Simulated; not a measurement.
# Ru2YbSi2B, PBEsol: a self-consistent calculation at fixed positions

Program: an electronic-structure code (development build), plane waves with its own PAW datasets. The cell is a crystal's, with a point defect. It was generated, and needn't be a real material.

## Input

Lengths are in Å, energies in eV and positions fractional. Keys for the starting density, mixing and convergence are left out.

```yaml
crystal:
  lattice:
    - [0.012871, 4.286916, 0.007019]
    - [4.260248, 0.012871, -0.00606]
    - [2.143497, 2.141859, -4.889622]
  atoms:
    - { symbol: Ru, position: [0.755477, 0.259095, 0.498349] }
    - { symbol: Ru, position: [0.248212, 0.759397, 0.495294] }
    - { symbol: Yb, position: [0.991851, 0.010306, 0.018328] }
    - { symbol: Si, position: [0.366916, 0.368003, 0.244271] }
    - { symbol: Si, position: [0.595942, 0.633205, 0.774396] }
    - { symbol: B, position: [0.70243, 0.681146, 0.46662] }
kpoints:
  mp_grid: { grid: [5, 5, 4], shift: [0.5, 0.5, 0.5] }
magnetization:
  spin_polarized: false
scf:
  occupations: { method: gaussian, width: 0.0141 }
  lower_state_search: "off"
hamiltonian:
  pseudopotentials: { kind: paw }
  xc: pbesol
basis:
  ecutwfc: 420
```

## Result

- Free energy: -26704.4161 eV per cell, -4450.7360 eV per atom (its zero depends on the PAW datasets)
- Energy extrapolated to zero smearing: -26704.4158 eV per cell
- Valence electrons: 67
- k-points at the start of the run: 50
- Spin: not polarised

Electrons near each atom are the smooth valence density's integral over a sphere (radii in Å: Ru 1.40, Yb 1.40, Si 1.40, B 1.15). The spheres may overlap, only waves up to 11 Å⁻¹ are summed, and the values aren't ionic charges.

| Atom | Electrons |
|---|---|
| Ru 1 | 15.70 |
| Ru 2 | 15.54 |
| Yb 3 | 22.15 |
| Si 4 | 3.76 |
| Si 5 | 4.38 |
| B 6 | 4.31 |

Long-wave Fourier components of the smooth valence density, as its integral over the cell times exp(-iG·r), in electrons:

| h k l | d, Å | Re | Im |
|---|---|---|---|
| 0 0 1 | 4.890 | -7.70 | -3.42 |
| 1 0 0 | 3.931 | 15.9 | 2.53 |
| 1 0 1 | 3.921 | 16.2 | -3.12 |
| 0 1 1 | 3.910 | 16.8 | -4.78 |
| 0 1 0 | 3.902 | 15.4 | 0.61 |
| 1 1 1 | 3.031 | -0.09 | 0.31 |
| 1 -1 0 | 3.013 | 0.54 | 1.06 |
| 1 0 -1 | 2.599 | 15.4 | 1.49 |
| 0 1 2 | 2.593 | 13.7 | -3.69 |
| 1 0 2 | 2.591 | 15.4 | -1.77 |
| 0 1 -1 | 2.585 | 15.9 | -0.27 |
| 1 1 0 | 2.577 | 30.4 | -2.28 |
| 1 1 2 | 2.576 | 30.6 | -5.17 |
| 1 -1 -1 | 2.570 | 30.0 | 4.20 |

This state isn't known to be the ground state.
